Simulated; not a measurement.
# O8Ni2Mn4, a composed functional: a self-consistent calculation at fixed positions

Program: an electronic-structure code (development build), plane waves with its own PAW datasets. The cell matches entry 1530384 of the Crystallography Open Database, at 1.017 times its volume per atom.

## Input

Lengths are in Å, energies in eV and positions fractional. Keys for the starting density, mixing and convergence are left out.

```yaml
crystal:
  lattice:
    - [0.0, 4.24819634, 4.24819634]
    - [4.24819634, 0.0, 4.24819634]
    - [4.24819634, 4.24819634, 0.0]
  atoms:
    - { symbol: O, position: [0.385, 0.385, 0.385] }
    - { symbol: O, position: [0.405, 0.865, 0.865] }
    - { symbol: O, position: [0.385, 0.385, 0.845] }
    - { symbol: O, position: [0.865, 0.405, 0.865] }
    - { symbol: O, position: [0.845, 0.385, 0.385] }
    - { symbol: O, position: [0.865, 0.865, 0.865] }
    - { symbol: O, position: [0.385, 0.845, 0.385] }
    - { symbol: O, position: [0.865, 0.865, 0.405] }
    - { symbol: Ni, position: [0.0, 0.0, 0.0] }
    - { symbol: Ni, position: [0.25, 0.25, 0.25] }
    - { symbol: Mn, position: [0.625, 0.625, 0.625] }
    - { symbol: Mn, position: [0.125, 0.625, 0.625] }
    - { symbol: Mn, position: [0.625, 0.625, 0.125] }
    - { symbol: Mn, position: [0.625, 0.125, 0.625] }
kpoints:
  mp_grid: { grid: [4, 4, 4], shift: [0.0, 0.0, 0.0] }
magnetization:
  spin_polarized: false
scf:
  occupations: { method: fermi_dirac, width: 0.0409 }
  lower_state_search: "off"
hamiltonian:
  pseudopotentials: { kind: paw }
  xc: { exchange: { rpbe: 0.46, slater: 0.54 }, correlation: lyp }
basis:
  ecutwfc: 420
```

## Result

- Free energy: -31464.9615 eV per cell, -2247.4973 eV per atom (its zero depends on the PAW datasets)
- Energy extrapolated to zero smearing: -31464.8640 eV per cell
- Valence electrons: 144
- k-points at the start of the run: 8
- Spin: not polarised

Electrons near each atom are the smooth valence density's integral over a sphere (radii in Å: O 0.95, Ni 1.38, Mn 1.40). The spheres may overlap, only waves up to 11 Å⁻¹ are summed, and the values aren't ionic charges.

| Atom | Electrons |
|---|---|
| O 1 | 5.60 |
| O 2 | 5.60 |
| O 3 | 5.60 |
| O 4 | 5.60 |
| O 5 | 5.60 |
| O 6 | 5.60 |
| O 7 | 5.60 |
| O 8 | 5.60 |
| Ni 9 | 17.69 |
| Ni 10 | 17.69 |
| Mn 11 | 14.88 |
| Mn 12 | 14.88 |
| Mn 13 | 14.88 |
| Mn 14 | 14.88 |

Long-wave Fourier components of the smooth valence density, as its integral over the cell times exp(-iG·r), in electrons:

| h k l | d, Å | Re | Im |
|---|---|---|---|
| 0 0 1 | 4.905 | -4.93 | 4.93 |
| 0 1 0 | 4.905 | -4.93 | 4.93 |
| 1 0 0 | 4.905 | -4.93 | 4.93 |
| 1 1 1 | 4.905 | -4.93 | -4.93 |
| 0 1 -1 | 3.004 | 27.5 | 0.00 |
| 1 0 -1 | 3.004 | 27.5 | 0.00 |
| 1 1 2 | 3.004 | 27.5 | 0.00 |
| 1 -1 0 | 3.004 | 27.5 | 0.00 |
| 1 2 1 | 3.004 | 27.5 | 0.00 |
| 2 1 1 | 3.004 | 27.5 | 0.00 |
| 0 1 2 | 2.562 | 24.9 | 24.9 |
| 0 2 1 | 2.562 | 24.9 | 24.9 |
| 1 0 2 | 2.562 | 24.9 | 24.9 |
| 1 1 -1 | 2.562 | 24.9 | -24.9 |

This state isn't known to be the ground state.
